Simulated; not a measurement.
# CoI2, a composed functional: a self-consistent calculation at fixed positions

Program: an electronic-structure code (development build), plane waves with its own PAW datasets. The cell is disordered. It was generated, and needn't be a real material.

## Input

Lengths are in Å, energies in eV and positions fractional. Keys for the starting density, mixing and convergence are left out.

```yaml
crystal:
  lattice:
    - [4.322433, 0.769151, -0.344013]
    - [-0.18075, 4.833554, -0.830656]
    - [1.108069, 0.395982, 4.203053]
  atoms:
    - { symbol: Co, position: [0.97329, 0.764061, 0.016783] }
    - { symbol: I, position: [0.446152, 0.615127, 0.429577] }
    - { symbol: I, position: [0.427411, 0.164531, 0.883805] }
kpoints:
  mp_grid: { grid: [4, 4, 4], shift: [0.0, 0.5, 0.0] }
magnetization:
  spin_polarized: false
scf:
  occupations: { method: fermi_dirac }
  lower_state_search: "off"
hamiltonian:
  pseudopotentials: { kind: paw }
  xc: { exchange: r2scan, correlation: pbesol }
basis:
  ecutwfc: 500
```

## Result

- Free energy: -20207.6650 eV per cell, -6735.8883 eV per atom (its zero depends on the PAW datasets)
- Energy extrapolated to zero smearing: -20207.5773 eV per cell
- Valence electrons: 51
- k-points at the start of the run: 32
- Spin: not polarised

Electrons near each atom are the smooth valence density's integral over a sphere (radii in Å: Co 1.39, I 1.40). The spheres may overlap, only waves up to 11 Å⁻¹ are summed, and the values aren't ionic charges.

| Atom | Electrons |
|---|---|
| Co 1 | 15.92 |
| I 2 | 15.06 |
| I 3 | 15.07 |

Long-wave Fourier components of the smooth valence density, as the integral over the cell of the density times exp(-iG·r), in electrons:

| h k l | d, Å | Re | Im |
|---|---|---|---|
| 0 1 0 | 4.821 | -1.84 | 12.1 |
| 1 0 0 | 4.262 | -9.36 | -7.50 |
| 0 0 1 | 4.257 | 12.3 | 1.51 |
| 1 1 0 | 3.499 | -0.07 | 15.3 |
| 0 1 -1 | 3.390 | 2.03 | -7.83 |
| 1 0 1 | 3.378 | 16.9 | -1.65 |
| 0 1 1 | 3.024 | 21.9 | 6.52 |
| 1 -1 0 | 2.955 | 7.17 | -13.3 |
| 1 1 1 | 2.824 | -18.7 | 10.2 |
| 1 0 -1 | 2.744 | 11.9 | 4.74 |
| 1 -1 1 | 2.713 | 6.73 | -28.3 |
| 1 1 -1 | 2.597 | -10.3 | 26.4 |
| 0 2 0 | 2.410 | -13.9 | -13.3 |
| 1 2 0 | 2.268 | -13.8 | 14.4 |

This state isn't known to be the ground state. Spin polarisation was switched off, and a magnetic state may lie much lower.
